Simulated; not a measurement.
# GaAgLi2, PBE0: a self-consistent calculation at fixed positions

Program: an electronic-structure code (development build), plane waves with its own PAW datasets. The cell is a known structure type with other elements put in, then strained and with its atoms displaced. It was generated, and needn't be a real material.

## Input

Lengths are in Å, energies in eV and positions fractional. Keys for the starting density, mixing and convergence are left out.

```yaml
crystal:
  lattice:
    - [-0.042417, 3.133515, 3.106264]
    - [3.063131, -0.034414, 3.098261]
    - [3.058443, 3.120824, -0.029726]
  atoms:
    - { symbol: Ga, position: [0.042351, 0.993254, 0.006706] }
    - { symbol: Ag, position: [0.736059, 0.752622, 0.845978] }
    - { symbol: Li, position: [0.419218, 0.520745, 0.524852] }
    - { symbol: Li, position: [0.202381, 0.282269, 0.20105] }
kpoints:
  mp_grid: { grid: [3, 3, 3], shift: [0, 0, 0] }
magnetization:
  spin_polarized: false
scf:
  occupations: { method: fermi_dirac }
hamiltonian:
  pseudopotentials: { kind: paw }
  xc: pbe0
basis:
  ecutwfc: 420
```

## Result

The hybrid ran on the mesh above. Its free energy and density were then corrected to a 5×5×5 mesh, by adding the change that a PBE run showed between the two meshes.

- Free energy: -11786.7364 eV per cell, -2946.6841 eV per atom (its zero depends on the PAW datasets)
- Valence electrons: 38
- k-points at the start of the run: 14
- Spin: not polarised

Electrons near each atom are the smooth valence density's integral over a sphere (radii in Å: Ga 1.40, Ag 1.40, Li 1.40). The spheres may overlap, only waves up to 11 Å⁻¹ are summed, and the values aren't ionic charges.

| Atom | Electrons |
|---|---|
| Ga 1 | 12.08 |
| Ag 2 | 18.28 |
| Li 3 | 2.90 |
| Li 4 | 2.98 |

Long-wave Fourier components of the smooth valence density, as the integral over the cell of the density times exp(-iG·r), in electrons:

| h k l | d, Å | Re | Im |
|---|---|---|---|
| 1 0 0 | 3.620 | 7.19 | 8.56 |
| 0 1 0 | 3.607 | 7.70 | 12.9 |
| 0 0 1 | 3.601 | 16.6 | 9.59 |
| 1 1 1 | 3.555 | -0.47 | -13.3 |
| 1 0 1 | 3.144 | -2.24 | 3.17 |
| 1 1 0 | 3.117 | -4.04 | -2.47 |
| 0 1 1 | 3.082 | -1.34 | 6.74 |
| 0 1 -1 | 2.221 | 18.3 | 5.17 |
| 1 -1 0 | 2.218 | 19.1 | 0.39 |
| 2 1 1 | 2.206 | 17.2 | -5.77 |
| 1 0 -1 | 2.205 | 17.3 | 5.25 |
| 1 1 2 | 2.184 | 13.7 | -9.58 |
| 1 2 1 | 2.178 | 18.1 | -6.02 |
| 1 -1 1 | 1.900 | 9.72 | 2.81 |

This state isn't known to be the ground state.
